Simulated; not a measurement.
# Ge2O8Cd2Li4, a composed functional: a self-consistent calculation at fixed positions

Program: an electronic-structure code (development build), plane waves with its own PAW datasets. The cell is strained, with displaced atoms. It was generated, and needn't be a real material.

## Input

Lengths are in Å, energies in eV and positions fractional. Keys for the starting density, mixing and convergence are left out.

```yaml
crystal:
  lattice:
    - [6.838866, -0.158171, -0.029438]
    - [-0.130301, 5.508804, 0.087311]
    - [-0.022743, 0.081884, 5.135082]
  atoms:
    - { symbol: Ge, position: [0.510686, 0.193702, 0.966104] }
    - { symbol: Ge, position: [0.01926, 0.84385, 0.552603] }
    - { symbol: O, position: [0.496203, 0.222841, 0.381136] }
    - { symbol: O, position: [0.983438, 0.819159, 0.905435] }
    - { symbol: O, position: [0.239793, 0.325218, 0.846316] }
    - { symbol: O, position: [0.2252, 0.657917, 0.384915] }
    - { symbol: O, position: [0.710686, 0.328673, 0.869334] }
    - { symbol: O, position: [0.817704, 0.681522, 0.367133] }
    - { symbol: Cd, position: [0.010882, 0.154506, 0.000811] }
    - { symbol: Cd, position: [0.495441, 0.839051, 0.506226] }
    - { symbol: Li, position: [0.301733, 0.33108, 0.4832] }
    - { symbol: Li, position: [0.250387, 0.652871, 0.999303] }
    - { symbol: Li, position: [0.729286, 0.337178, 0.528588] }
    - { symbol: Li, position: [0.768362, 0.659735, 0.021758] }
    - { symbol: O, position: [0.98703, 0.15913, 0.411647] }
    - { symbol: O, position: [0.519773, 0.845486, 0.923886] }
kpoints:
  mp_grid: { grid: [3, 3, 4], shift: [0.0, 0.5, 0.5] }
magnetization:
  spin_polarized: false
scf:
  occupations: { method: gaussian, width: 0.1291 }
  lower_state_search: "off"
hamiltonian:
  pseudopotentials: { kind: paw }
  xc:
    exchange: { pbe: { weight: 1.0, kappa: 0.628, mu: 0.1141 } }
    correlation: { pbe: { weight: 1.0, beta: 0.0766 } }
basis:
  ecutwfc: 420
```

## Result

- Free energy: -30077.2797 eV per cell, -1879.8300 eV per atom (its zero depends on the PAW datasets)
- Energy extrapolated to zero smearing: -30077.2797 eV per cell
- Valence electrons: 128
- k-points at the start of the run: 18
- Spin: not polarised

Electrons near each atom are the smooth valence density's integral over a sphere (radii in Å: Ge 1.40, O 0.95, Cd 1.40, Li 1.40). The spheres may overlap, only waves up to 11 Å⁻¹ are summed, and the values aren't ionic charges.

| Atom | Electrons |
|---|---|
| Ge 1 | 14.03 |
| Ge 2 | 13.79 |
| O 3 | 5.63 |
| O 4 | 5.74 |
| O 5 | 5.62 |
| O 6 | 5.57 |
| O 7 | 5.85 |
| O 8 | 5.60 |
| Cd 9 | 19.26 |
| Cd 10 | 18.81 |
| Li 11 | 4.71 |
| Li 12 | 3.25 |
| Li 13 | 3.99 |
| Li 14 | 4.11 |
| O 15 | 5.60 |
| O 16 | 5.58 |

Long-wave Fourier components of the smooth valence density, as the integral over the cell of the density times exp(-iG·r), in electrons:

| h k l | d, Å | Re | Im |
|---|---|---|---|
| 1 0 0 | 6.833 | 1.30 | -1.28 |
| 0 1 0 | 5.502 | 23.6 | -1.70 |
| 0 0 1 | 5.133 | -0.01 | 6.40 |
| 1 -1 0 | 4.386 | 3.26 | 1.74 |
| 1 1 0 | 4.191 | 3.65 | -1.15 |
| 1 0 -1 | 4.119 | 8.00 | 4.12 |
| 1 0 1 | 4.089 | 8.44 | 2.15 |
| 0 1 1 | 3.814 | 2.42 | -30.3 |
| 0 1 -1 | 3.696 | -1.83 | -36.3 |
| 2 0 0 | 3.417 | 43.2 | -3.64 |
| 1 -1 -1 | 3.385 | 5.09 | -0.60 |
| 1 -1 1 | 3.286 | 10.5 | 0.56 |
| 1 1 1 | 3.278 | 0.72 | 1.51 |
| 1 1 -1 | 3.216 | 4.96 | -1.38 |

This state isn't known to be the ground state.
